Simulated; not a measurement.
# Ge2Mn6Si2, PBE: a self-consistent calculation at fixed positions

Program: an electronic-structure code (development build), plane waves with its own PAW datasets. The cell is a known structure type with other elements put in, at an estimated volume. It was generated, and needn't be a real material.

## Input

Lengths are in Å, energies in eV and positions fractional. Keys for the starting density, mixing and convergence are left out.

```yaml
crystal:
  lattice:
    - [0.0, 5.563192, 0.0]
    - [5.563192, 0.0, 0.0]
    - [2.781596, 2.781596, -4.17136]
  atoms:
    - { symbol: Ge, position: [0.75, 0.25, 0.5] }
    - { symbol: Ge, position: [0.25, 0.75, 0.5] }
    - { symbol: Mn, position: [0.7, 0.2, 0.0] }
    - { symbol: Mn, position: [0.2, 0.3, 0.0] }
    - { symbol: Mn, position: [0.3, 0.8, 0.0] }
    - { symbol: Mn, position: [0.8, 0.7, 0.0] }
    - { symbol: Si, position: [0.0, 0.0, 0.0] }
    - { symbol: Si, position: [0.5, 0.5, 0.0] }
    - { symbol: Mn, position: [0.25, 0.25, 0.5] }
    - { symbol: Mn, position: [0.75, 0.75, 0.5] }
kpoints:
  mp_grid: { grid: [4, 4, 4], shift: [0.0, 0.0, 0.5] }
magnetization:
  spin_polarized: false
scf:
  occupations: { method: fermi_dirac }
  lower_state_search: "off"
hamiltonian:
  pseudopotentials: { kind: paw }
  xc: pbe
basis:
  ecutwfc: 420
```

## Result

- Free energy: -33246.6215 eV per cell, -3324.6622 eV per atom (its zero depends on the PAW datasets)
- Energy extrapolated to zero smearing: -33246.3386 eV per cell
- Valence electrons: 126
- k-points at the start of the run: 11
- Spin: not polarised

Electrons near each atom are the smooth valence density's integral over a sphere (radii in Å: Ge 1.40, Mn 1.40, Si 1.40). The spheres may overlap, only waves up to 11 Å⁻¹ are summed, and the values aren't ionic charges.

| Atom | Electrons |
|---|---|
| Ge 1 | 12.88 |
| Ge 2 | 12.88 |
| Mn 3 | 15.20 |
| Mn 4 | 15.20 |
| Mn 5 | 15.20 |
| Mn 6 | 15.20 |
| Si 7 | 6.05 |
| Si 8 | 6.05 |
| Mn 9 | 14.91 |
| Mn 10 | 14.91 |

Long-wave Fourier components of the smooth valence density, as its integral over the cell times exp(-iG·r), in electrons:

| h k l | d, Å | Re | Im |
|---|---|---|---|
| 0 0 1 | 4.171 | 6.45 | 0.00 |
| 1 1 1 | 3.934 | 1.46 | 0.00 |
| 1 -1 0 | 3.934 | 1.46 | 0.00 |
| 1 1 0 | 2.862 | -3.22 | 0.00 |
| 1 1 2 | 2.862 | -3.22 | 0.00 |
| 1 -1 1 | 2.862 | -3.22 | 0.00 |
| 1 -1 -1 | 2.862 | -3.22 | 0.00 |
| 0 2 1 | 2.782 | 8.04 | 0.00 |
| 2 0 1 | 2.782 | 8.04 | 0.00 |
| 1 2 1 | 2.384 | 19.7 | 0.00 |
| 1 2 2 | 2.384 | 19.7 | 0.00 |
| 1 -2 0 | 2.384 | -19.7 | 0.00 |
| 1 -2 -1 | 2.384 | -19.7 | 0.00 |
| 2 1 1 | 2.384 | -19.7 | 0.00 |

This state isn't known to be the ground state.
